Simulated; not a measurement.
# BiCd4As3, PBEsol: a self-consistent calculation at fixed positions

Program: an electronic-structure code (development build), plane waves with its own PAW datasets. The cell is a known structure type with other elements put in, at an estimated volume. It was generated, and needn't be a real material.

## Input

Lengths are in Å, energies in eV and positions fractional. Keys for the starting density, mixing and convergence are left out.

```yaml
crystal:
  lattice:
    - [4.325516, 0.0, 0.0]
    - [-2.162758, 3.74601, 0.0]
    - [-2.162758, 1.24867, 11.903415]
  atoms:
    - { symbol: Bi, position: [0.5, 0.5, 0.5] }
    - { symbol: Cd, position: [0.08647, 0.91353, 0.25941] }
    - { symbol: Cd, position: [0.91353, 0.08647, 0.74059] }
    - { symbol: Cd, position: [0.30242, 0.69758, 0.90726] }
    - { symbol: Cd, position: [0.69758, 0.30242, 0.09274] }
    - { symbol: As, position: [0.231, 0.769, 0.693] }
    - { symbol: As, position: [0.769, 0.231, 0.307] }
    - { symbol: As, position: [0.0, 0.0, 0.0] }
kpoints:
  mp_grid: { grid: [5, 5, 2], shift: [0.0, 0.0, 0.0] }
magnetization:
  spin_polarized: false
scf:
  occupations: { method: fermi_dirac, width: 0.0529 }
  lower_state_search: "off"
hamiltonian:
  pseudopotentials: { kind: paw }
  xc: pbesol
basis:
  ecutwfc: 420
```

## Result

- Free energy: -59416.0211 eV per cell, -7427.0026 eV per atom (its zero depends on the PAW datasets)
- Energy extrapolated to zero smearing: -59416.0069 eV per cell
- Valence electrons: 140
- k-points at the start of the run: 18
- Spin: not polarised

Electrons near each atom are the smooth valence density's integral over a sphere (radii in Å: Bi 1.40, Cd 1.40, As 1.40). The spheres may overlap, only waves up to 11 Å⁻¹ are summed, and the values aren't ionic charges.

| Atom | Electrons |
|---|---|
| Bi 1 | 12.60 |
| Cd 2 | 18.88 |
| Cd 3 | 18.88 |
| Cd 4 | 18.84 |
| Cd 5 | 18.84 |
| As 6 | 14.16 |
| As 7 | 14.16 |
| As 8 | 14.13 |

Long-wave Fourier components of the smooth valence density, as its integral over the cell times exp(-iG·r), in electrons:

| h k l | d, Å | Re | Im |
|---|---|---|---|
| 0 0 1 | 11.903 | 20.2 | 0.00 |
| 0 0 2 | 5.952 | -15.7 | 0.00 |
| 0 0 3 | 3.968 | 22.3 | 0.00 |
| 0 1 0 | 3.726 | 20.8 | 0.00 |
| 1 0 0 | 3.726 | 20.8 | 0.00 |
| 1 -1 -1 | 3.726 | 20.8 | 0.00 |
| 0 1 1 | 3.666 | -11.1 | 0.00 |
| 1 0 -1 | 3.666 | -11.1 | 0.00 |
| 1 -1 0 | 3.666 | -11.1 | 0.00 |
| 1 0 1 | 3.454 | 30.2 | 0.00 |
| 1 -1 -2 | 3.454 | 30.2 | 0.00 |
| 0 1 -1 | 3.454 | 30.2 | 0.00 |
| 0 1 2 | 3.317 | -40.5 | 0.00 |
| 1 0 -2 | 3.317 | -40.5 | 0.00 |

This state isn't known to be the ground state.
